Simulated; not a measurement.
# F6VHfO, a composed functional +U: a self-consistent calculation at fixed positions

Program: an electronic-structure code (development build), plane waves with its own PAW datasets. The cell is a crystal's, with a point defect. It was generated, and needn't be a real material.

## Input

Lengths are in Å, energies in eV and positions fractional. Keys for the starting density, mixing and convergence are left out.

```yaml
crystal:
  lattice:
    - [0.000285, 4.047841, 4.048304]
    - [4.046918, 0.00098, 4.047609]
    - [4.047799, 4.048026, 0.0001]
  atoms:
    - { symbol: F, position: [0.252901, 0.23844, 0.755372] }
    - { symbol: F, position: [0.756187, 0.755309, 0.234269] }
    - { symbol: F, position: [0.748967, 0.228758, 0.261254] }
    - { symbol: F, position: [0.229615, 0.751299, 0.751788] }
    - { symbol: F, position: [0.234626, 0.780283, 0.22536] }
    - { symbol: F, position: [0.720194, 0.244492, 0.762119] }
    - { symbol: V, position: [0.492717, 0.505921, 0.495803] }
    - { symbol: Hf, position: [0.992609, 0.004596, 0.010687] }
    - { symbol: O, position: [0.322595, 0.212213, 0.318706] }
kpoints:
  mp_grid: { grid: [4, 4, 4], shift: [0.0, 0.0, 0.0] }
magnetization:
  spin_polarized: false
scf:
  occupations: { method: fermi_dirac }
  lower_state_search: "off"
hamiltonian:
  pseudopotentials: { kind: paw }
  xc: { exchange: { b88: 0.39, rpw86: 0.61 }, correlation: vwn5 }
  hubbard:
    projectors: all-electron-ortho-atomic
    sites: [{ species: Hf, l: d, u_eff: 1.88 }]
basis:
  ecutwfc: 420
```

## Result

- Free energy: -24333.4115 eV per cell, -2703.7124 eV per atom (its zero depends on the PAW datasets)
- Energy extrapolated to zero smearing: -24333.1444 eV per cell
- Valence electrons: 87
- k-points at the start of the run: 36
- Spin: not polarised

Electrons near each atom are the smooth valence density's integral over a sphere (radii in Å: F 0.96, V 1.40, Hf 1.40, O 0.95). The spheres may overlap, only waves up to 11 Å⁻¹ are summed, and the values aren't ionic charges.

| Atom | Electrons |
|---|---|
| F 1 | 6.78 |
| F 2 | 6.79 |
| F 3 | 6.81 |
| F 4 | 6.76 |
| F 5 | 6.84 |
| F 6 | 6.75 |
| V 7 | 12.03 |
| Hf 8 | 24.58 |
| O 9 | 5.30 |

Eigenvalues of the Hubbard occupation matrices (for one spin):

- Hf 8 5d: 0.15 0.15 0.15 0.22 0.23

Long-wave Fourier components of the smooth valence density, as its integral over the cell times exp(-iG·r), in electrons:

| h k l | d, Å | Re | Im |
|---|---|---|---|
| 1 1 1 | 4.674 | 13.3 | 2.98 |
| 0 0 1 | 4.674 | 10.5 | -6.53 |
| 1 0 0 | 4.674 | 8.84 | -4.48 |
| 0 1 0 | 4.673 | 15.2 | -5.63 |
| 1 1 0 | 4.048 | 36.6 | 4.07 |
| 1 0 1 | 4.047 | 38.8 | 2.39 |
| 0 1 1 | 4.047 | 36.7 | -1.11 |
| 2 1 1 | 2.862 | 16.0 | -4.15 |
| 1 1 2 | 2.862 | 16.0 | -6.74 |
| 1 0 -1 | 2.862 | 18.0 | 2.54 |
| 0 1 -1 | 2.862 | 17.6 | 5.26 |
| 1 2 1 | 2.862 | 17.8 | -4.88 |
| 1 -1 0 | 2.861 | 17.5 | -3.69 |
| 2 1 0 | 2.441 | 8.05 | 3.19 |

This state isn't known to be the ground state.
